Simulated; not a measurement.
# Hg2Cr2O8, r2SCAN: a self-consistent calculation at fixed positions

Program: an electronic-structure code (development build), plane waves with its own PAW datasets. The cell is a known structure type with other elements put in, at an estimated volume. It was generated, and needn't be a real material.

## Input

Lengths are in Å, energies in eV and positions fractional. Keys for the starting density, mixing and convergence are left out.

```yaml
crystal:
  lattice:
    - [0.0, 5.89123684, 0.0]
    - [5.56573622, -2.94561792, 0.0]
    - [1.98387415, 0.0, -4.63787551]
  atoms:
    - { symbol: Hg, position: [0.5, 0.5, 0.0] }
    - { symbol: Hg, position: [0.0, 0.5, 0.5] }
    - { symbol: Cr, position: [0.1879, 0.0, 0.75] }
    - { symbol: Cr, position: [0.8121, 0.0, 0.25] }
    - { symbol: O, position: [0.1884, 0.1932, 0.9721] }
    - { symbol: O, position: [0.9952, 0.8068, 0.5279] }
    - { symbol: O, position: [0.8116, 0.8068, 0.0279] }
    - { symbol: O, position: [0.0048, 0.1932, 0.4721] }
    - { symbol: O, position: [0.4838, 0.232, 0.5255] }
    - { symbol: O, position: [0.2518, 0.768, 0.9745] }
    - { symbol: O, position: [0.5162, 0.768, 0.4745] }
    - { symbol: O, position: [0.7482, 0.232, 0.0255] }
kpoints:
  mp_grid: { grid: [4, 4, 4], shift: [0.0, 0.5, 0.5] }
magnetization:
  spin_polarized: false
scf:
  occupations: { method: fermi_dirac }
  lower_state_search: "off"
hamiltonian:
  pseudopotentials: { kind: paw }
  xc: r2scan
basis:
  ecutwfc: 500
```

## Result

- Free energy: -38962.5825 eV per cell, -3246.8819 eV per atom (its zero depends on the PAW datasets)
- Energy extrapolated to zero smearing: -38962.5784 eV per cell
- Valence electrons: 116
- k-points at the start of the run: 20
- Spin: not polarised

Electrons near each atom are the smooth valence density's integral over a sphere (radii in Å: Hg 1.40, Cr 1.40, O 0.95). The spheres may overlap, only waves up to 11 Å⁻¹ are summed, and the values aren't ionic charges.

| Atom | Electrons |
|---|---|
| Hg 1 | 18.67 |
| Hg 2 | 18.67 |
| Cr 3 | 14.97 |
| Cr 4 | 14.97 |
| O 5 | 5.68 |
| O 6 | 5.68 |
| O 7 | 5.68 |
| O 8 | 5.68 |
| O 9 | 5.57 |
| O 10 | 5.57 |
| O 11 | 5.57 |
| O 12 | 5.57 |

Long-wave Fourier components of the smooth valence density, as its integral over the cell times exp(-iG·r), in electrons:

| h k l | d, Å | Re | Im |
|---|---|---|---|
| 0 1 0 | 5.117 | 0.25 | 0.00 |
| 1 0 0 | 5.106 | 12.9 | 0.00 |
| 1 -1 0 | 5.106 | 12.9 | 0.00 |
| 1 -1 -1 | 3.827 | 3.14 | 0.00 |
| 1 0 1 | 3.827 | -3.14 | 0.00 |
| 1 0 -1 | 3.140 | -42.8 | 0.00 |
| 1 -1 1 | 3.140 | 42.8 | 0.00 |
| 1 1 1 | 2.995 | 41.4 | 0.00 |
| 1 -2 -1 | 2.995 | -41.4 | 0.00 |
| 1 1 0 | 2.952 | 9.88 | 0.00 |
| 1 -2 0 | 2.952 | 9.88 | 0.00 |
| 2 -1 0 | 2.946 | -31.9 | 0.00 |
| 0 2 0 | 2.559 | 10.8 | 0.00 |
| 2 0 0 | 2.553 | 12.0 | 0.00 |

This state isn't known to be the ground state.
